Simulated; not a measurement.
# Pd3Y3Mg3, a composed functional: a self-consistent calculation at fixed positions

Program: an electronic-structure code (development build), plane waves with its own PAW datasets. The cell is a known structure type with other elements put in, at an estimated volume. It was generated, and needn't be a real material.

## Input

Lengths are in Å, energies in eV and positions fractional. Keys for the starting density, mixing and convergence are left out.

```yaml
crystal:
  lattice:
    - [7.493754, 0.0, 0.0]
    - [-3.746877, 6.489785, 0.0]
    - [0.0, 0.0, 4.037096]
  atoms:
    - { symbol: Pd, position: [0.3333, 0.6667, 0.5] }
    - { symbol: Pd, position: [0.6667, 0.3333, 0.5] }
    - { symbol: "Y", position: [0.41365, 0.0, 0.0] }
    - { symbol: "Y", position: [0.58635, 0.58635, 0.0] }
    - { symbol: "Y", position: [0.0, 0.41365, 0.0] }
    - { symbol: Pd, position: [0.0, 0.0, 0.0] }
    - { symbol: Mg, position: [0.7574, 0.0, 0.5] }
    - { symbol: Mg, position: [0.2426, 0.2426, 0.5] }
    - { symbol: Mg, position: [0.0, 0.7574, 0.5] }
kpoints:
  mp_grid: { grid: [3, 3, 5], shift: [0.0, 0.0, 0.0] }
magnetization:
  spin_polarized: false
scf:
  occupations: { method: cold, width: 0.0184 }
  lower_state_search: "off"
hamiltonian:
  pseudopotentials: { kind: paw }
  xc: { exchange: r2scan, correlation: pbe }
basis:
  ecutwfc: 500
```

## Result

- Free energy: -38317.9780 eV per cell, -4257.5531 eV per atom (its zero depends on the PAW datasets)
- Energy extrapolated to zero smearing: -38317.9785 eV per cell
- Valence electrons: 117
- k-points at the start of the run: 12
- Spin: not polarised

Electrons near each atom are the smooth valence density's integral over a sphere (radii in Å: Pd 1.40, Y 1.40, Mg 1.40). The spheres may overlap, only waves up to 11 Å⁻¹ are summed, and the values aren't ionic charges.

| Atom | Electrons |
|---|---|
| Pd 1 | 17.35 |
| Pd 2 | 17.35 |
| Y 3 | 8.78 |
| Y 4 | 8.77 |
| Y 5 | 8.78 |
| Pd 6 | 17.41 |
| Mg 7 | 9.04 |
| Mg 8 | 9.05 |
| Mg 9 | 9.04 |

Long-wave Fourier components of the smooth valence density, as its integral over the cell times exp(-iG·r), in electrons:

| h k l | d, Å | Re | Im |
|---|---|---|---|
| 1 0 0 | 6.490 | 3.48 | 0.00 |
| 0 1 0 | 6.490 | 3.48 | 0.00 |
| 1 -1 0 | 6.490 | 3.46 | 0.00 |
| 0 0 1 | 4.037 | -17.4 | 0.00 |
| 1 1 0 | 3.747 | 25.5 | 2.40 |
| 2 -1 0 | 3.747 | 25.5 | -2.40 |
| 1 -2 0 | 3.747 | 25.5 | 2.40 |
| 1 0 1 | 3.428 | 13.3 | 0.00 |
| 1 0 -1 | 3.428 | 13.3 | 0.00 |
| 0 1 1 | 3.428 | 13.3 | 0.00 |
| 0 1 -1 | 3.428 | 13.3 | 0.00 |
| 1 -1 1 | 3.428 | 13.3 | 0.00 |
| 1 -1 -1 | 3.428 | 13.3 | 0.00 |
| 2 0 0 | 3.245 | 3.58 | 0.00 |

This state isn't known to be the ground state.
